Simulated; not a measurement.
# Os8Zr4, LDA with spin-orbit coupling: a self-consistent calculation at fixed positions

Program: an electronic-structure code (development build), plane waves with its own PAW datasets. The cell is strained, with displaced atoms. It was generated, and needn't be a real material.

## Input

Lengths are in Å, energies in eV and positions fractional. Keys for the starting density, mixing and convergence are left out.

```yaml
crystal:
  lattice:
    - [5.334773, 0.002848, 0.004829]
    - [-2.66492, 4.608461, -0.006815]
    - [0.007935, -0.008348, 8.755788]
  atoms:
    - { symbol: Os, position: [0.824837, 0.674077, 0.247891] }
    - { symbol: Os, position: [0.174735, 0.818706, 0.748381] }
    - { symbol: Os, position: [0.355294, 0.175152, 0.258196] }
    - { symbol: Os, position: [0.165998, 0.332608, 0.745433] }
    - { symbol: Os, position: [0.793592, 0.121559, 0.244156] }
    - { symbol: Os, position: [0.686613, 0.824901, 0.771521] }
    - { symbol: Zr, position: [0.319493, 0.622564, 0.039724] }
    - { symbol: Zr, position: [0.705385, 0.355344, 0.552606] }
    - { symbol: Zr, position: [0.34437, 0.656346, 0.431888] }
    - { symbol: Zr, position: [0.676337, 0.340129, 0.93766] }
    - { symbol: Os, position: [0.998248, 0.994425, 0.008136] }
    - { symbol: Os, position: [0.970078, 0.962697, 0.488603] }
kpoints:
  mp_grid: { grid: [4, 4, 2], shift: [0.5, 0.5, 0.5] }
magnetization:
  noncollinear: true
  spin_orbit: true
scf:
  occupations: { method: fermi_dirac }
hamiltonian:
  pseudopotentials: { kind: paw_fr }
  xc: lda
basis:
  ecutwfc: 420
```

## Result

- Free energy: -105488.2893 eV per cell, -8790.6908 eV per atom (its zero depends on the PAW datasets)
- Energy extrapolated to zero smearing: -105488.0915 eV per cell
- Valence electrons: 176
- k-points at the start of the run: 16
- Spin: spinor wavefunctions, with every site's spin moment under 0.01 μB

Electrons near each atom are the smooth valence density's integral over a sphere (radii in Å: Os 1.40, Zr 1.40). The spheres may overlap, only waves up to 11 Å⁻¹ are summed, and the values aren't ionic charges.

| Atom | Electrons |
|---|---|
| Os 1 | 15.14 |
| Os 2 | 14.91 |
| Os 3 | 14.98 |
| Os 4 | 14.92 |
| Os 5 | 15.09 |
| Os 6 | 15.00 |
| Zr 7 | 10.02 |
| Zr 8 | 9.97 |
| Zr 9 | 9.97 |
| Zr 10 | 9.98 |
| Os 11 | 15.03 |
| Os 12 | 14.96 |

Long-wave Fourier components of the smooth valence density, as its integral over the cell times exp(-iG·r), in electrons:

| h k l | d, Å | Re | Im |
|---|---|---|---|
| 0 0 1 | 8.756 | 1.83 | -1.45 |
| 1 0 0 | 4.620 | 18.4 | 6.40 |
| 1 -1 0 | 4.615 | 22.5 | 1.02 |
| 0 1 0 | 4.610 | 17.1 | 5.36 |
| 0 0 2 | 4.378 | -22.7 | 5.93 |
| 1 -1 1 | 4.087 | -8.47 | -0.37 |
| 1 0 1 | 4.087 | 12.2 | 3.78 |
| 1 0 -1 | 4.085 | -13.1 | -5.46 |
| 0 1 -1 | 4.082 | 10.2 | 4.12 |
| 1 -1 -1 | 4.079 | 11.3 | 5.24 |
| 0 1 1 | 4.076 | -9.64 | -6.67 |
| 1 -1 2 | 3.180 | -0.63 | 2.40 |
| 1 0 2 | 3.179 | 3.63 | -3.98 |
| 0 1 -2 | 3.178 | 0.28 | -1.17 |

This state isn't known to be the ground state.
